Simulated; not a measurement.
# GaB3YLi, r2SCAN: a self-consistent calculation at fixed positions

Program: an electronic-structure code (development build), plane waves with its own PAW datasets. The cell is a crystal's, with a point defect. It was generated, and needn't be a real material.

## Input

Lengths are in Å, energies in eV and positions fractional. Keys for the starting density, mixing and convergence are left out.

```yaml
crystal:
  lattice:
    - [3.762793, 0.013679, 0.112718]
    - [-1.869551, 3.309548, -0.000755]
    - [0.179428, 0.102205, 5.937868]
  atoms:
    - { symbol: Ga, position: [0.693167, 0.311358, 0.288867] }
    - { symbol: B, position: [0.734905, 0.302453, 0.819254] }
    - { symbol: B, position: [0.345351, 0.713664, 0.303406] }
    - { symbol: B, position: [0.337618, 0.599489, 0.709454] }
    - { symbol: "Y", position: [0.040725, 0.980435, 0.972071] }
    - { symbol: Li, position: [0.005774, 0.035709, 0.517101] }
kpoints:
  mp_grid: { grid: [6, 5, 3], shift: [0.5, 0.5, 0.5] }
magnetization:
  spin_polarized: false
scf:
  occupations: { method: fermi_dirac, width: 0.0846 }
  lower_state_search: "off"
hamiltonian:
  pseudopotentials: { kind: paw }
  xc: r2scan
basis:
  ecutwfc: 500
```

## Result

- Free energy: -8323.0818 eV per cell, -1387.1803 eV per atom (its zero depends on the PAW datasets)
- Energy extrapolated to zero smearing: -8323.0778 eV per cell
- Valence electrons: 36
- k-points at the start of the run: 45
- Spin: not polarised

Electrons near each atom are the smooth valence density's integral over a sphere (radii in Å: Ga 1.40, B 1.15, Y 1.40, Li 1.40). The spheres may overlap, only waves up to 11 Å⁻¹ are summed, and the values aren't ionic charges.

| Atom | Electrons |
|---|---|
| Ga 1 | 12.48 |
| B 2 | 2.70 |
| B 3 | 2.72 |
| B 4 | 2.47 |
| Y 5 | 9.25 |
| Li 6 | 3.18 |

Long-wave Fourier components of the smooth valence density, as its integral over the cell times exp(-iG·r), in electrons:

| h k l | d, Å | Re | Im |
|---|---|---|---|
| 0 0 1 | 5.927 | 2.97 | -7.23 |
| 0 1 0 | 3.315 | 2.04 | -7.61 |
| 1 0 0 | 3.277 | 2.38 | 6.30 |
| 1 -1 0 | 3.261 | -2.30 | -6.13 |
| 0 0 2 | 2.964 | -4.31 | 6.97 |
| 1 0 1 | 2.955 | 11.4 | 2.12 |
| 0 1 1 | 2.936 | -2.20 | 5.09 |
| 1 -1 1 | 2.901 | -1.21 | 5.46 |
| 0 1 -1 | 2.853 | 10.4 | -1.40 |
| 1 -1 -1 | 2.815 | 9.37 | -8.53 |
| 1 0 -1 | 2.788 | -3.22 | -5.87 |
| 1 0 2 | 2.278 | 4.35 | -7.18 |
| 0 1 2 | 2.247 | 11.4 | 5.34 |
| 1 -1 2 | 2.233 | 13.4 | 0.11 |

This state isn't known to be the ground state.
